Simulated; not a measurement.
# WFeBa2O6, PBE: a self-consistent calculation at fixed positions

Program: an electronic-structure code (development build), plane waves with its own PAW datasets. The cell is strained, with displaced atoms. It was generated, and needn't be a real material.

## Input

Lengths are in Å, energies in eV and positions fractional. Keys for the starting density, mixing and convergence are left out.

```yaml
crystal:
  lattice:
    - [-2.840502, 2.876243, 4.050215]
    - [2.809017, -2.833434, 3.997594]
    - [2.82396, 2.816892, -4.019894]
  atoms:
    - { symbol: W, position: [0.001514, 0.989175, 0.993664] }
    - { symbol: Fe, position: [0.496266, 0.491038, 0.993349] }
    - { symbol: Ba, position: [0.750798, 0.241299, 0.497414] }
    - { symbol: Ba, position: [0.250138, 0.757586, 0.507053] }
    - { symbol: O, position: [0.237826, 0.229699, 0.473138] }
    - { symbol: O, position: [0.238092, 0.767503, 0.005455] }
    - { symbol: O, position: [0.758462, 0.761358, 0.52376] }
    - { symbol: O, position: [0.759547, 0.250659, 0.013502] }
    - { symbol: O, position: [0.228303, 0.222806, 0.991037] }
    - { symbol: O, position: [0.760544, 0.77353, 0.008657] }
kpoints:
  mp_grid: { grid: [4, 4, 5], shift: [0.0, 0.0, 0.0] }
magnetization:
  spin_polarized: false
scf:
  occupations: { method: gaussian, width: 0.0132 }
  lower_state_search: "off"
hamiltonian:
  pseudopotentials: { kind: paw }
  xc: pbe
basis:
  ecutwfc: 420
```

## Result

- Free energy: -30176.4038 eV per cell, -3017.6404 eV per atom (its zero depends on the PAW datasets)
- Energy extrapolated to zero smearing: -30176.4038 eV per cell
- Valence electrons: 86
- k-points at the start of the run: 42
- Spin: not polarised

Electrons near each atom are the smooth valence density's integral over a sphere (radii in Å: W 1.40, Fe 1.40, Ba 1.40, O 0.95). The spheres may overlap, only waves up to 11 Å⁻¹ are summed, and the values aren't ionic charges.

| Atom | Electrons |
|---|---|
| W 1 | 13.82 |
| Fe 2 | 15.67 |
| Ba 3 | 7.43 |
| Ba 4 | 7.43 |
| O 5 | 5.75 |
| O 6 | 5.79 |
| O 7 | 5.76 |
| O 8 | 5.71 |
| O 9 | 5.77 |
| O 10 | 5.75 |

Long-wave Fourier components of the smooth valence density, as its integral over the cell times exp(-iG·r), in electrons:

| h k l | d, Å | Re | Im |
|---|---|---|---|
| 1 0 0 | 4.671 | -0.88 | -0.33 |
| 1 0 -1 | 4.632 | -1.89 | -0.13 |
| 0 1 -1 | 4.624 | -1.10 | 0.09 |
| 0 1 0 | 4.598 | 0.51 | -0.11 |
| 1 1 -1 | 4.024 | 22.2 | 0.46 |
| 1 -1 0 | 4.016 | 22.0 | -1.67 |
| 0 0 1 | 3.993 | 22.0 | 0.35 |
| 2 0 -1 | 2.861 | 15.5 | -1.44 |
| 1 -1 1 | 2.846 | 15.4 | -0.06 |
| 1 1 0 | 2.837 | 15.5 | 0.11 |
| 1 1 -2 | 2.831 | 15.3 | 0.03 |
| 0 2 -1 | 2.824 | 15.4 | 2.25 |
| 1 -1 -1 | 2.816 | 15.1 | -2.22 |
| 2 -1 0 | 2.437 | -5.60 | -0.51 |

This state isn't known to be the ground state.
